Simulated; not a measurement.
# Ag2Fe2S4, r2SCAN: a self-consistent calculation at fixed positions

Program: an electronic-structure code (development build), plane waves with its own PAW datasets. The cell matches entry 9004979 of the Crystallography Open Database, at 1.042 times its volume per atom.

## Input

Lengths are in Å, energies in eV and positions fractional. Keys for the starting density, mixing and convergence are left out.

```yaml
crystal:
  lattice:
    - [0.0, 5.512684, 0.0]
    - [5.512684, 0.0, 0.0]
    - [2.756342, 2.756342, -5.499352]
  atoms:
    - { symbol: Ag, position: [0.0, 0.0, 0.0] }
    - { symbol: Ag, position: [0.75, 0.25, 0.5] }
    - { symbol: Fe, position: [0.5, 0.5, 0.0] }
    - { symbol: Fe, position: [0.25, 0.75, 0.5] }
    - { symbol: S, position: [0.375, 0.4107, 0.75] }
    - { symbol: S, position: [0.5893, 0.125, 0.25] }
    - { symbol: S, position: [0.875, 0.8393, 0.75] }
    - { symbol: S, position: [0.1607, 0.625, 0.25] }
kpoints:
  mp_grid: { grid: [4, 4, 4], shift: [0.0, 0.0, 0.0] }
magnetization:
  spin_polarized: false
scf:
  occupations: { method: gaussian, width: 0.0471 }
  lower_state_search: "off"
hamiltonian:
  pseudopotentials: { kind: paw }
  xc: r2scan
basis:
  ecutwfc: 500
```

## Result

- Free energy: -27802.7833 eV per cell, -3475.3479 eV per atom (its zero depends on the PAW datasets)
- Energy extrapolated to zero smearing: -27802.7795 eV per cell
- Valence electrons: 94
- k-points at the start of the run: 13
- Spin: not polarised

Electrons near each atom are the smooth valence density's integral over a sphere (radii in Å: Ag 1.40, Fe 1.40, S 1.32). The spheres may overlap, only waves up to 11 Å⁻¹ are summed, and the values aren't ionic charges.

| Atom | Electrons |
|---|---|
| Ag 1 | 18.09 |
| Ag 2 | 18.09 |
| Fe 3 | 15.72 |
| Fe 4 | 15.72 |
| S 5 | 5.40 |
| S 6 | 5.40 |
| S 7 | 5.40 |
| S 8 | 5.40 |

Long-wave Fourier components of the smooth valence density, as its integral over the cell times exp(-iG·r), in electrons:

| h k l | d, Å | Re | Im |
|---|---|---|---|
| 0 1 0 | 4.928 | 0.83 | -0.83 |
| 0 1 1 | 4.928 | 0.83 | 0.83 |
| 1 0 0 | 4.928 | 0.83 | 0.83 |
| 1 0 1 | 4.928 | 0.83 | -0.83 |
| 1 1 0 | 3.180 | 49.7 | 11.1 |
| 1 1 2 | 3.180 | 49.7 | -11.1 |
| 1 -1 1 | 3.180 | 49.7 | 11.1 |
| 1 -1 -1 | 3.180 | 49.7 | -11.1 |
| 0 1 2 | 3.053 | 2.18 | -2.18 |
| 0 1 -1 | 3.053 | 2.18 | 2.18 |
| 1 0 2 | 3.053 | 2.18 | 2.18 |
| 1 0 -1 | 3.053 | 2.18 | -2.18 |
| 0 2 1 | 2.756 | 37.1 | 0.00 |
| 2 0 1 | 2.756 | 37.1 | 0.00 |

This state isn't known to be the ground state.
